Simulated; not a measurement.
# CoBr2, a composed functional: a self-consistent calculation at fixed positions

Program: an electronic-structure code (development build), plane waves with its own PAW datasets. The cell is a known structure type with other elements put in, at an estimated volume. It was generated, and needn't be a real material.

## Input

Lengths are in Å, energies in eV and positions fractional. Keys for the starting density, mixing and convergence are left out.

```yaml
crystal:
  lattice:
    - [1.7787, 3.080798, 0.0]
    - [-1.7787, 3.080798, 0.0]
    - [0.0, 0.0, 5.973916]
  atoms:
    - { symbol: Co, position: [0.0, 0.0, 0.0] }
    - { symbol: Br, position: [0.33333, 0.33334, 0.25] }
    - { symbol: Br, position: [0.66667, 0.66666, 0.75] }
kpoints:
  mp_grid: { grid: [6, 6, 3], shift: [0.0, 0.0, 0.5] }
magnetization:
  spin_polarized: false
scf:
  occupations: { method: fermi_dirac }
  lower_state_search: "off"
hamiltonian:
  pseudopotentials: { kind: paw }
  xc: { exchange: { rpbe: 0.28, rpw86: 0.72 }, correlation: pbe }
basis:
  ecutwfc: 420
```

## Result

- Free energy: -10766.4820 eV per cell, -3588.8273 eV per atom (its zero depends on the PAW datasets)
- Energy extrapolated to zero smearing: -10766.4058 eV per cell
- Valence electrons: 31
- k-points at the start of the run: 17
- Spin: not polarised

Electrons near each atom are the smooth valence density's integral over a sphere (radii in Å: Co 1.39, Br 1.40). The spheres may overlap, only waves up to 11 Å⁻¹ are summed, and the values aren't ionic charges.

| Atom | Electrons |
|---|---|
| Co 1 | 16.43 |
| Br 2 | 6.13 |
| Br 3 | 6.13 |

Long-wave Fourier components of the smooth valence density, as its integral over the cell times exp(-iG·r), in electrons:

| h k l | d, Å | Re | Im |
|---|---|---|---|
| 0 0 1 | 5.974 | 15.5 | 0.00 |
| 0 1 0 | 3.081 | 9.76 | 0.00 |
| 1 0 0 | 3.081 | 9.76 | 0.00 |
| 1 1 0 | 3.081 | 9.76 | 0.00 |
| 0 0 2 | 2.987 | 6.94 | 0.00 |
| 0 1 1 | 2.738 | 7.89 | 0.00 |
| 0 1 -1 | 2.738 | 16.0 | 0.00 |
| 1 0 1 | 2.738 | 7.89 | 0.00 |
| 1 0 -1 | 2.738 | 16.0 | 0.00 |
| 1 1 1 | 2.738 | 16.0 | 0.00 |
| 1 1 -1 | 2.738 | 7.89 | 0.00 |
| 0 1 2 | 2.144 | 11.2 | 0.00 |
| 0 1 -2 | 2.144 | 11.2 | 0.00 |
| 1 0 2 | 2.144 | 11.2 | 0.00 |

This state isn't known to be the ground state.
